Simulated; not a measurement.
# O8Ni2Ti4, PBE +U: a self-consistent calculation at fixed positions

Program: an electronic-structure code (development build), plane waves with its own PAW datasets. The cell is a known structure type with other elements put in, at an estimated volume. It was generated, and needn't be a real material.

## Input

Lengths are in Å, energies in eV and positions fractional. Keys for the starting density, mixing and convergence are left out.

```yaml
crystal:
  lattice:
    - [0.0, 4.30969341, 4.30969341]
    - [4.30969341, 0.0, 4.30969341]
    - [4.30969341, 4.30969341, 0.0]
  atoms:
    - { symbol: O, position: [0.385, 0.385, 0.385], spin: 0.0 }
    - { symbol: O, position: [0.405, 0.865, 0.865], spin: 0.0 }
    - { symbol: O, position: [0.385, 0.385, 0.845], spin: 0.0 }
    - { symbol: O, position: [0.865, 0.405, 0.865], spin: 0.0 }
    - { symbol: O, position: [0.845, 0.385, 0.385], spin: 0.0 }
    - { symbol: O, position: [0.865, 0.865, 0.865], spin: 0.0 }
    - { symbol: O, position: [0.385, 0.845, 0.385], spin: 0.0 }
    - { symbol: O, position: [0.865, 0.865, 0.405], spin: 0.0 }
    - { symbol: Ni, position: [0.0, 0.0, 0.0], spin: 2.0 }
    - { symbol: Ni, position: [0.25, 0.25, 0.25], spin: 2.0 }
    - { symbol: Ti, position: [0.625, 0.625, 0.625], spin: 1.0 }
    - { symbol: Ti, position: [0.125, 0.625, 0.625], spin: 1.0 }
    - { symbol: Ti, position: [0.625, 0.625, 0.125], spin: 1.0 }
    - { symbol: Ti, position: [0.625, 0.125, 0.625], spin: 1.0 }
kpoints:
  mp_grid: { grid: [4, 4, 4], shift: [0.0, 0.0, 0.0] }
magnetization:
  spin_polarized: true
scf:
  occupations: { method: fermi_dirac }
hamiltonian:
  pseudopotentials: { kind: paw }
  xc: pbe
  hubbard:
    projectors: all-electron-ortho-atomic
    sites:
      - { species: Ni, l: d, u_eff: 2.32 }
      - { species: Ti, l: d, u_eff: 1.75 }
basis:
  ecutwfc: 420
```

## Result

- Free energy: -26222.1163 eV per cell, -1873.0083 eV per atom (its zero depends on the PAW datasets)
- Energy extrapolated to zero smearing: -26222.0339 eV per cell
- Valence electrons: 132
- k-points at the start of the run: 36 (the crystal's symmetry wasn't imposed)
- Spin: collinear
- Total spin moment of the cell: about 0.0 μB

Electrons near each atom are the smooth valence density's integral over a sphere (radii in Å: O 0.95, Ni 1.38, Ti 1.40). The spheres may overlap, only waves up to 11 Å⁻¹ are summed, and the values aren't ionic charges. The spin moments are the program's own, from other spheres that don't overlap.

| Atom | Electrons | Spin moment, μB |
|---|---|---|
| O 1 | 5.72 | 0.04 |
| O 2 | 5.72 | 0.04 |
| O 3 | 5.72 | 0.04 |
| O 4 | 5.72 | 0.04 |
| O 5 | 5.72 | 0.04 |
| O 6 | 5.72 | 0.04 |
| O 7 | 5.73 | 0.04 |
| O 8 | 5.73 | 0.04 |
| Ni 9 | 17.63 | 1.10 |
| Ni 10 | 17.63 | 1.10 |
| Ti 11 | 11.34 | -0.47 |
| Ti 12 | 11.34 | -0.47 |
| Ti 13 | 11.34 | -0.47 |
| Ti 14 | 11.34 | -0.47 |

Long-wave Fourier components of the smooth valence density, as its integral over the cell times exp(-iG·r), in electrons:

| h k l | d, Å | Re | Im |
|---|---|---|---|
| 0 0 1 | 4.976 | -0.42 | 0.42 |
| 0 1 0 | 4.976 | -0.42 | 0.42 |
| 1 0 0 | 4.976 | -0.45 | 0.45 |
| 1 1 1 | 4.976 | -0.45 | -0.45 |
| 0 1 1 | 4.310 | 0.00 | -0.06 |
| 1 2 1 | 3.047 | 27.9 | 0.03 |
| 2 1 1 | 3.047 | 27.8 | 0.00 |
| 0 1 -1 | 3.047 | 28.0 | 0.06 |
| 1 0 -1 | 3.047 | 27.9 | 0.03 |
| 1 1 2 | 3.047 | 27.9 | -0.03 |
| 1 -1 0 | 3.047 | 27.9 | -0.03 |
| 1 1 -1 | 2.599 | 21.0 | -20.9 |
| 1 2 0 | 2.599 | 20.9 | 21.0 |
| 1 2 2 | 2.599 | 20.9 | -20.9 |

This state isn't known to be the ground state.
